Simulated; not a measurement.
# O6CoReSr2, BLYP +U: a self-consistent calculation at fixed positions

Program: an electronic-structure code (development build), plane waves with its own PAW datasets. The cell is strained, with displaced atoms. It was generated, and needn't be a real material.

## Input

Lengths are in Å, energies in eV and positions fractional. Keys for the starting density, mixing and convergence are left out.

```yaml
crystal:
  lattice:
    - [0.015467, 5.594135, 0.125418]
    - [5.562309, 0.015467, -0.035486]
    - [2.814249, 2.715168, -3.853974]
  atoms:
    - { symbol: O, position: [0.247164, 0.303923, 0.977851] }
    - { symbol: O, position: [0.309105, 0.765725, 0.992949] }
    - { symbol: O, position: [0.767583, 0.678544, 0.026531] }
    - { symbol: O, position: [0.712836, 0.208833, 0.016121] }
    - { symbol: Co, position: [0.970111, 0.003785, 0.990807] }
    - { symbol: Re, position: [0.473145, 0.488561, 0.030977] }
    - { symbol: Sr, position: [0.779462, 0.28358, 0.471509] }
    - { symbol: Sr, position: [0.209213, 0.710382, 0.541864] }
    - { symbol: O, position: [0.252047, 0.246412, 0.509627] }
    - { symbol: O, position: [0.734344, 0.722457, 0.532241] }
kpoints:
  mp_grid: { grid: [4, 4, 5], shift: [0.5, 0.0, 0.5] }
magnetization:
  spin_polarized: false
scf:
  occupations: { method: fermi_dirac }
  lower_state_search: "off"
hamiltonian:
  pseudopotentials: { kind: paw }
  xc: blyp
  hubbard:
    projectors: all-electron-ortho-atomic
    sites:
      - { species: Co, l: d, u_eff: 5.53 }
      - { species: Re, l: d, u_eff: 1.76 }
basis:
  ecutwfc: 420
```

## Result

- Free energy: -26556.1080 eV per cell, -2655.6108 eV per atom (its zero depends on the PAW datasets)
- Energy extrapolated to zero smearing: -26556.0183 eV per cell
- Valence electrons: 88
- k-points at the start of the run: 40
- Spin: not polarised

Electrons near each atom are the smooth valence density's integral over a sphere (radii in Å: O 0.95, Co 1.39, Re 1.40, Sr 1.40). The spheres may overlap, only waves up to 11 Å⁻¹ are summed, and the values aren't ionic charges.

| Atom | Electrons |
|---|---|
| O 1 | 5.80 |
| O 2 | 5.83 |
| O 3 | 5.78 |
| O 4 | 5.76 |
| Co 5 | 17.12 |
| Re 6 | 15.04 |
| Sr 7 | 8.13 |
| Sr 8 | 8.10 |
| O 9 | 5.82 |
| O 10 | 5.74 |

Eigenvalues of the Hubbard occupation matrices (for one spin):

- Co 5 3d: 0.18 0.62 0.98 0.99 0.99
- Re 6 5d: 0.42 0.43 0.47 0.53 0.56

Long-wave Fourier components of the smooth valence density, as its integral over the cell times exp(-iG·r), in electrons:

| h k l | d, Å | Re | Im |
|---|---|---|---|
| 1 0 0 | 4.643 | 3.37 | 1.31 |
| 0 1 1 | 4.555 | 2.44 | 1.66 |
| 0 1 0 | 4.499 | -2.42 | -1.36 |
| 1 0 1 | 4.447 | 2.97 | 3.94 |
| 1 1 1 | 3.954 | 21.4 | 3.38 |
| 1 -1 0 | 3.931 | 20.8 | 3.71 |
| 0 0 1 | 3.896 | 22.2 | 0.28 |
| 1 -1 -1 | 2.826 | 18.8 | 4.17 |
| 1 1 0 | 2.808 | 17.8 | 3.00 |
| 2 0 1 | 2.795 | 19.6 | 8.09 |
| 0 2 1 | 2.781 | 21.1 | -1.54 |
| 1 1 2 | 2.744 | 18.0 | 2.82 |
| 1 -1 1 | 2.712 | 16.9 | 4.55 |
| 2 1 1 | 2.408 | -3.82 | 3.25 |

This state isn't known to be the ground state.
